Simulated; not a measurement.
# LuBi2O4Br, r2SCAN: a self-consistent calculation at fixed positions

Program: an electronic-structure code (development build), plane waves with its own PAW datasets. The cell matches entry 1526531 of the Crystallography Open Database, at 0.981 times its volume per atom.

## Input

Lengths are in Å, energies in eV and positions fractional. Keys for the starting density, mixing and convergence are left out.

```yaml
crystal:
  lattice:
    - [3.816622, 0.0, 0.0]
    - [0.0, 3.816622, 0.0]
    - [0.0, 0.0, 9.062589]
  atoms:
    - { symbol: Lu, position: [0.0, 0.0, 0.0] }
    - { symbol: Bi, position: [0.5, 0.5, 0.7293] }
    - { symbol: Bi, position: [0.5, 0.5, 0.2707] }
    - { symbol: O, position: [0.5, 0.0, 0.854] }
    - { symbol: O, position: [0.0, 0.5, 0.854] }
    - { symbol: O, position: [0.5, 0.0, 0.146] }
    - { symbol: O, position: [0.0, 0.5, 0.146] }
    - { symbol: Br, position: [0.0, 0.0, 0.5] }
kpoints:
  mp_grid: { grid: [5, 5, 2], shift: [0.5, 0.5, 0.5] }
magnetization:
  spin_polarized: false
scf:
  occupations: { method: fermi_dirac }
  lower_state_search: "off"
hamiltonian:
  pseudopotentials: { kind: paw }
  xc: r2scan
basis:
  ecutwfc: 500
```

## Result

- Free energy: -44639.7567 eV per cell, -5579.9696 eV per atom (its zero depends on the PAW datasets)
- Energy extrapolated to zero smearing: -44639.7567 eV per cell
- Valence electrons: 86
- k-points at the start of the run: 6
- Spin: not polarised

Electrons near each atom are the smooth valence density's integral over a sphere (radii in Å: Lu 1.40, Bi 1.40, O 0.95, Br 1.40). The spheres may overlap, only waves up to 11 Å⁻¹ are summed, and the values aren't ionic charges.

| Atom | Electrons |
|---|---|
| Lu 1 | 22.97 |
| Bi 2 | 12.75 |
| Bi 3 | 12.75 |
| O 4 | 5.76 |
| O 5 | 5.76 |
| O 6 | 5.76 |
| O 7 | 5.76 |
| Br 8 | 6.12 |

Long-wave Fourier components of the smooth valence density, as its integral over the cell times exp(-iG·r), in electrons:

| h k l | d, Å | Re | Im |
|---|---|---|---|
| 0 0 1 | 9.063 | 28.0 | 0.00 |
| 0 0 2 | 4.531 | -1.02 | 0.00 |
| 0 1 0 | 3.817 | 4.22 | 0.00 |
| 1 0 0 | 3.817 | 4.22 | 0.00 |
| 0 1 1 | 3.517 | 17.5 | 0.00 |
| 0 1 -1 | 3.517 | 17.5 | 0.00 |
| 1 0 1 | 3.517 | 17.5 | 0.00 |
| 1 0 -1 | 3.517 | 17.5 | 0.00 |
| 0 0 3 | 3.021 | 3.53 | 0.00 |
| 0 1 2 | 2.919 | 34.4 | 0.00 |
| 0 1 -2 | 2.919 | 34.4 | 0.00 |
| 1 0 2 | 2.919 | 34.4 | 0.00 |
| 1 0 -2 | 2.919 | 34.4 | 0.00 |
| 1 1 0 | 2.699 | 15.5 | 0.00 |

This state isn't known to be the ground state.
